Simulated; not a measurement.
# Li2S2Tl2, r2SCAN: a self-consistent calculation at fixed positions

Program: an electronic-structure code (development build), plane waves with its own PAW datasets. The cell is a known structure type with other elements put in, then strained and with its atoms displaced. It was generated, and needn't be a real material.

## Input

Lengths are in Å, energies in eV and positions fractional. Keys for the starting density, mixing and convergence are left out.

```yaml
crystal:
  lattice:
    - [4.155214, -0.007908, 0.006734]
    - [-0.007908, 4.157024, -7.9e-05]
    - [0.011043, -0.000129, 6.808088]
  atoms:
    - { symbol: Li, position: [0.994922, 0.007402, 0.000301] }
    - { symbol: Li, position: [0.507518, 0.501201, 0.997625] }
    - { symbol: S, position: [0.999389, 0.496806, 0.188147] }
    - { symbol: S, position: [0.491696, 0.010117, 0.819973] }
    - { symbol: Tl, position: [0.007299, 0.498881, 0.650755] }
    - { symbol: Tl, position: [0.496998, 0.007507, 0.34202] }
kpoints:
  mp_grid: { grid: [4, 4, 3], shift: [0.0, 0.0, 0.0] }
magnetization:
  spin_polarized: false
scf:
  occupations: { method: cold, width: 0.2209 }
  lower_state_search: "off"
hamiltonian:
  pseudopotentials: { kind: paw }
  xc: r2scan
basis:
  ecutwfc: 500
```

## Result

- Free energy: -25144.3604 eV per cell, -4190.7267 eV per atom (its zero depends on the PAW datasets)
- Energy extrapolated to zero smearing: -25144.3604 eV per cell
- Valence electrons: 44
- k-points at the start of the run: 26
- Spin: not polarised

Electrons near each atom are the smooth valence density's integral over a sphere (radii in Å: Li 1.40, S 1.32, Tl 1.40). The spheres may overlap, only waves up to 11 Å⁻¹ are summed, and the values aren't ionic charges.

| Atom | Electrons |
|---|---|
| Li 1 | 3.03 |
| Li 2 | 3.03 |
| S 3 | 5.36 |
| S 4 | 5.36 |
| Tl 5 | 11.21 |
| Tl 6 | 11.22 |

Long-wave Fourier components of the smooth valence density, as its integral over the cell times exp(-iG·r), in electrons:

| h k l | d, Å | Re | Im |
|---|---|---|---|
| 0 0 1 | 6.808 | -3.25 | -0.36 |
| 0 1 0 | 4.157 | -0.01 | -0.91 |
| 1 0 0 | 4.155 | -0.01 | -0.60 |
| 1 0 1 | 3.552 | -0.11 | 7.37 |
| 0 1 -1 | 3.548 | 0.60 | 7.08 |
| 0 1 1 | 3.548 | 0.32 | -7.03 |
| 1 0 -1 | 3.542 | -0.80 | -6.60 |
| 0 0 2 | 3.404 | -6.03 | 0.03 |
| 1 -1 0 | 2.944 | -15.1 | -0.28 |
| 1 1 0 | 2.933 | -15.1 | 0.29 |
| 1 -1 1 | 2.705 | 8.42 | 0.24 |
| 1 -1 -1 | 2.700 | 9.08 | -0.22 |
| 1 1 1 | 2.696 | 8.62 | -0.14 |
| 1 1 -1 | 2.692 | 8.86 | -0.59 |

This state isn't known to be the ground state.
